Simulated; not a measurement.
# Cu2CaS2, r2SCAN: a self-consistent calculation at fixed positions

Program: an electronic-structure code (development build), plane waves with its own PAW datasets. The cell is strained, with displaced atoms. It was generated, and needn't be a real material.

## Input

Lengths are in Å, energies in eV and positions fractional. Keys for the starting density, mixing and convergence are left out.

```yaml
crystal:
  lattice:
    - [2.000015, 3.610175, -0.029918]
    - [-2.064011, 3.647123, 0.018105]
    - [-0.079506, -0.011291, 6.611963]
  atoms:
    - { symbol: Cu, position: [0.370554, 0.298054, 0.37302], spin: 1.0 }
    - { symbol: Cu, position: [0.620815, 0.699927, 0.624308], spin: 1.0 }
    - { symbol: Ca, position: [0.054389, 0.945839, 0.992407] }
    - { symbol: S, position: [0.357742, 0.31723, 0.750577] }
    - { symbol: S, position: [0.639575, 0.720933, 0.263213] }
kpoints:
  mp_grid: { grid: [5, 5, 3], shift: [0.0, 0.5, 0.0] }
magnetization:
  spin_polarized: true
scf:
  occupations: { method: fermi_dirac }
hamiltonian:
  pseudopotentials: { kind: paw }
  xc: r2scan
basis:
  ecutwfc: 500
```

## Result

- Free energy: -16900.7023 eV per cell, -3380.1405 eV per atom (its zero depends on the PAW datasets)
- Energy extrapolated to zero smearing: -16900.7023 eV per cell
- Valence electrons: 60
- k-points at the start of the run: 38
- Spin: collinear, with every site's spin moment under 0.01 μB

Electrons near each atom are the smooth valence density's integral over a sphere (radii in Å: Cu 1.40, Ca 1.40, S 1.32). The spheres may overlap, only waves up to 11 Å⁻¹ are summed, and the values aren't ionic charges.

| Atom | Electrons |
|---|---|
| Cu 1 | 18.50 |
| Cu 2 | 18.44 |
| Ca 3 | 8.41 |
| S 4 | 5.43 |
| S 5 | 5.47 |

Long-wave Fourier components of the smooth valence density, as its integral over the cell times exp(-iG·r), in electrons:

| h k l | d, Å | Re | Im |
|---|---|---|---|
| 0 0 1 | 6.611 | -17.0 | 0.20 |
| 1 1 0 | 3.628 | -11.8 | -0.06 |
| 0 1 0 | 3.572 | -5.44 | 2.32 |
| 1 0 0 | 3.518 | -20.3 | -2.77 |
| 0 0 2 | 3.305 | -0.41 | 1.12 |
| 1 1 -1 | 3.186 | 1.64 | -0.85 |
| 1 1 1 | 3.176 | 29.6 | 2.24 |
| 0 1 1 | 3.168 | -2.96 | 1.09 |
| 1 0 -1 | 3.135 | 30.8 | -1.90 |
| 0 1 -1 | 3.118 | 26.6 | 2.06 |
| 1 0 1 | 3.077 | 9.65 | -1.82 |
| 0 1 2 | 2.450 | 30.2 | 2.38 |
| 1 1 -2 | 2.448 | 29.8 | -0.10 |
| 1 1 2 | 2.439 | -16.6 | -1.13 |

This state isn't known to be the ground state.
